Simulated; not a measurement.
# Hg8O4B4, r2SCAN: a self-consistent calculation at fixed positions

Program: an electronic-structure code (development build), plane waves with its own PAW datasets. The cell is a known structure type with other elements put in, at an estimated volume. It was generated, and needn't be a real material.

## Input

Lengths are in Å, energies in eV and positions fractional. Keys for the starting density, mixing and convergence are left out.

```yaml
crystal:
  lattice:
    - [0.0, 5.348293, 0.0]
    - [1.906171, -2.674146, 5.060245]
    - [6.916477, 0.0, -5.060245]
  atoms:
    - { symbol: Hg, position: [0.5, 0.5, 0.5] }
    - { symbol: Hg, position: [0.0, 0.5, 0.0] }
    - { symbol: Hg, position: [0.591, 0.0, 0.75] }
    - { symbol: Hg, position: [0.409, 0.0, 0.25] }
    - { symbol: Hg, position: [0.2436, 0.098, 0.8964] }
    - { symbol: Hg, position: [0.1456, 0.902, 0.6036] }
    - { symbol: Hg, position: [0.7564, 0.902, 0.1036] }
    - { symbol: Hg, position: [0.8544, 0.098, 0.3964] }
    - { symbol: O, position: [0.258, 0.158, 0.436] }
    - { symbol: O, position: [0.1, 0.842, 0.064] }
    - { symbol: O, position: [0.742, 0.842, 0.564] }
    - { symbol: O, position: [0.9, 0.158, 0.936] }
    - { symbol: B, position: [0.4896, 0.3892, 0.1452] }
    - { symbol: B, position: [0.1004, 0.6108, 0.3548] }
    - { symbol: B, position: [0.5104, 0.6108, 0.8548] }
    - { symbol: B, position: [0.8996, 0.3892, 0.6452] }
kpoints:
  mp_grid: { grid: [4, 4, 2], shift: [0.0, 0.5, 0.0] }
magnetization:
  spin_polarized: false
scf:
  occupations: { method: fermi_dirac }
  lower_state_search: "off"
hamiltonian:
  pseudopotentials: { kind: paw }
  xc: r2scan
basis:
  ecutwfc: 500
```

## Result

- Free energy: -113488.8616 eV per cell, -7093.0539 eV per atom (its zero depends on the PAW datasets)
- Energy extrapolated to zero smearing: -113488.7837 eV per cell
- Valence electrons: 196
- k-points at the start of the run: 12
- Spin: not polarised

Electrons near each atom are the smooth valence density's integral over a sphere (radii in Å: Hg 1.40, O 0.95, B 1.15). The spheres may overlap, only waves up to 11 Å⁻¹ are summed, and the values aren't ionic charges.

| Atom | Electrons |
|---|---|
| Hg 1 | 19.40 |
| Hg 2 | 19.40 |
| Hg 3 | 19.23 |
| Hg 4 | 19.23 |
| Hg 5 | 19.10 |
| Hg 6 | 19.10 |
| Hg 7 | 19.10 |
| Hg 8 | 19.10 |
| O 9 | 5.95 |
| O 10 | 5.95 |
| O 11 | 5.95 |
| O 12 | 5.95 |
| B 13 | 2.19 |
| B 14 | 2.19 |
| B 15 | 2.19 |
| B 16 | 2.19 |

Long-wave Fourier components of the smooth valence density, as its integral over the cell times exp(-iG·r), in electrons:

| h k l | d, Å | Re | Im |
|---|---|---|---|
| 0 1 0 | 5.210 | 59.8 | 0.00 |
| 1 0 0 | 4.758 | 0.86 | 0.00 |
| 1 -1 0 | 4.758 | 0.86 | 0.00 |
| 1 0 -1 | 4.360 | 12.1 | 0.00 |
| 1 -1 1 | 4.360 | -12.1 | 0.00 |
| 0 0 2 | 4.128 | 28.2 | 0.00 |
| 1 0 1 | 3.920 | 28.5 | 0.00 |
| 1 -1 -1 | 3.920 | -28.5 | 0.00 |
| 0 1 -2 | 3.764 | -77.0 | 0.00 |
| 1 0 -2 | 3.326 | 22.8 | 0.00 |
| 1 -1 2 | 3.326 | 22.8 | 0.00 |
| 1 -2 1 | 2.964 | 44.7 | 0.00 |
| 1 1 -1 | 2.964 | -44.7 | 0.00 |
| 1 0 2 | 2.945 | 38.3 | 0.00 |

This state isn't known to be the ground state.
